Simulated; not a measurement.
# O6Ti2Ni2, a composed functional: a self-consistent calculation at fixed positions

Program: an electronic-structure code (development build), plane waves with its own PAW datasets. The cell is a known structure type with other elements put in, at an estimated volume. It was generated, and needn't be a real material.

## Input

Lengths are in Å, energies in eV and positions fractional. Keys for the starting density, mixing and convergence are left out.

```yaml
crystal:
  lattice:
    - [2.30451019, -4.44300156, 0.0]
    - [0.0, 2.81915236, -4.13562276]
    - [3.13071156, 4.44300156, 0.0]
  atoms:
    - { symbol: O, position: [0.49, 0.72, 0.64] }
    - { symbol: O, position: [0.28, 0.13, 0.64] }
    - { symbol: O, position: [0.87, 0.51, 0.64] }
    - { symbol: O, position: [0.51, 0.28, 0.36] }
    - { symbol: O, position: [0.72, 0.87, 0.36] }
    - { symbol: O, position: [0.13, 0.49, 0.36] }
    - { symbol: Ti, position: [0.151, 0.849, 0.453] }
    - { symbol: Ti, position: [0.849, 0.151, 0.547] }
    - { symbol: Ni, position: [0.35, 0.65, 0.05] }
    - { symbol: Ni, position: [0.65, 0.35, 0.95] }
kpoints:
  mp_grid: { grid: [4, 4, 4], shift: [0.0, 0.0, 0.5] }
magnetization:
  spin_polarized: false
scf:
  occupations: { method: fermi_dirac, width: 0.0729 }
  lower_state_search: "off"
hamiltonian:
  pseudopotentials: { kind: paw }
  xc: { exchange: r2scan, correlation: pbesol }
basis:
  ecutwfc: 500
```

## Result

- Free energy: -20129.4736 eV per cell, -2012.9474 eV per atom (its zero depends on the PAW datasets)
- Energy extrapolated to zero smearing: -20129.3920 eV per cell
- Valence electrons: 96
- k-points at the start of the run: 12
- Spin: not polarised

Electrons near each atom are the smooth valence density's integral over a sphere (radii in Å: O 0.95, Ti 1.40, Ni 1.38). The spheres may overlap, only waves up to 11 Å⁻¹ are summed, and the values aren't ionic charges.

| Atom | Electrons |
|---|---|
| O 1 | 5.80 |
| O 2 | 5.80 |
| O 3 | 5.80 |
| O 4 | 5.80 |
| O 5 | 5.80 |
| O 6 | 5.80 |
| Ti 7 | 12.78 |
| Ti 8 | 12.78 |
| Ni 9 | 17.35 |
| Ni 10 | 17.35 |

Long-wave Fourier components of the smooth valence density, as its integral over the cell times exp(-iG·r), in electrons:

| h k l | d, Å | Re | Im |
|---|---|---|---|
| 0 0 1 | 4.603 | -8.39 | 0.00 |
| 0 1 0 | 4.136 | -12.9 | 0.00 |
| 1 0 0 | 4.136 | -12.9 | 0.00 |
| 1 -1 -1 | 4.136 | -12.9 | 0.00 |
| 0 1 1 | 3.671 | -13.8 | 0.00 |
| 1 -1 0 | 3.671 | -13.8 | 0.00 |
| 1 0 -1 | 3.671 | -13.8 | 0.00 |
| 0 1 -1 | 2.701 | -26.7 | 0.00 |
| 1 0 1 | 2.701 | -26.7 | 0.00 |
| 1 -1 -2 | 2.701 | -26.7 | 0.00 |
| 1 1 0 | 2.502 | 26.5 | 0.00 |
| 1 -2 -1 | 2.502 | 26.5 | 0.00 |
| 2 -1 -1 | 2.502 | 26.5 | 0.00 |
| 1 0 -2 | 2.329 | 3.43 | 0.00 |

This state isn't known to be the ground state.
